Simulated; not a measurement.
# Sr2PdO3, PBE0: a self-consistent calculation at fixed positions

Program: an electronic-structure code (development build), plane waves with its own PAW datasets. The cell is a known structure type with other elements put in, at an estimated volume. It was generated, and needn't be a real material.

## Input

Lengths are in Å, energies in eV and positions fractional. Keys for the starting density, mixing and convergence are left out.

```yaml
crystal:
  lattice:
    - [0.0, 0.0, 3.725355]
    - [0.0, -3.96211, 0.0]
    - [6.474845, 1.981055, -1.862677]
  atoms:
    - { symbol: Sr, position: [0.3539, 0.3539, 0.7078] }
    - { symbol: Sr, position: [0.6461, 0.6461, 0.2922] }
    - { symbol: Pd, position: [0.0, 0.0, 0.0] }
    - { symbol: O, position: [0.0, 0.5, 0.0] }
    - { symbol: O, position: [0.1519, 0.1519, 0.3038] }
    - { symbol: O, position: [0.8481, 0.8481, 0.6962] }
kpoints:
  mp_grid: { grid: [3, 3, 2], shift: [0, 0, 0] }
magnetization:
  spin_polarized: false
scf:
  occupations: { method: fermi_dirac }
hamiltonian:
  pseudopotentials: { kind: paw }
  xc: pbe0
basis:
  ecutwfc: 420
```

## Result

The hybrid ran on the mesh above. Its free energy and density were then corrected to a 5×5×3 mesh, by adding the change that a PBE run showed between the two meshes.

- Free energy: -15774.7098 eV per cell, -2629.1183 eV per atom (its zero depends on the PAW datasets)
- Valence electrons: 56
- k-points at the start of the run: 10
- Spin: not polarised

Electrons near each atom are the smooth valence density's integral over a sphere (radii in Å: Sr 1.40, Pd 1.40, O 0.95). The spheres may overlap, only waves up to 11 Å⁻¹ are summed, and the values aren't ionic charges.

| Atom | Electrons |
|---|---|
| Sr 1 | 8.04 |
| Sr 2 | 8.04 |
| Pd 3 | 17.86 |
| O 4 | 5.75 |
| O 5 | 5.68 |
| O 6 | 5.68 |

Long-wave Fourier components of the smooth valence density, as its integral over the cell times exp(-iG·r), in electrons:

| h k l | d, Å | Re | Im |
|---|---|---|---|
| 0 0 1 | 6.475 | 13.9 | 0.00 |
| 0 1 0 | 3.789 | 7.15 | 0.00 |
| 0 1 -1 | 3.789 | 7.15 | 0.00 |
| 1 0 0 | 3.580 | 17.0 | 0.00 |
| 1 0 -1 | 3.580 | 17.0 | 0.00 |
| 0 0 2 | 3.237 | 0.71 | 0.00 |
| 0 1 1 | 2.919 | 6.58 | 0.00 |
| 0 1 -2 | 2.919 | 6.58 | 0.00 |
| 1 0 1 | 2.820 | 14.8 | 0.00 |
| 1 0 -2 | 2.820 | 14.8 | 0.00 |
| 1 1 -1 | 2.714 | 23.0 | 0.00 |
| 1 -1 0 | 2.714 | 23.0 | 0.00 |
| 1 1 -2 | 2.503 | 1.24 | 0.00 |
| 1 1 0 | 2.503 | 1.24 | 0.00 |

This state isn't known to be the ground state.
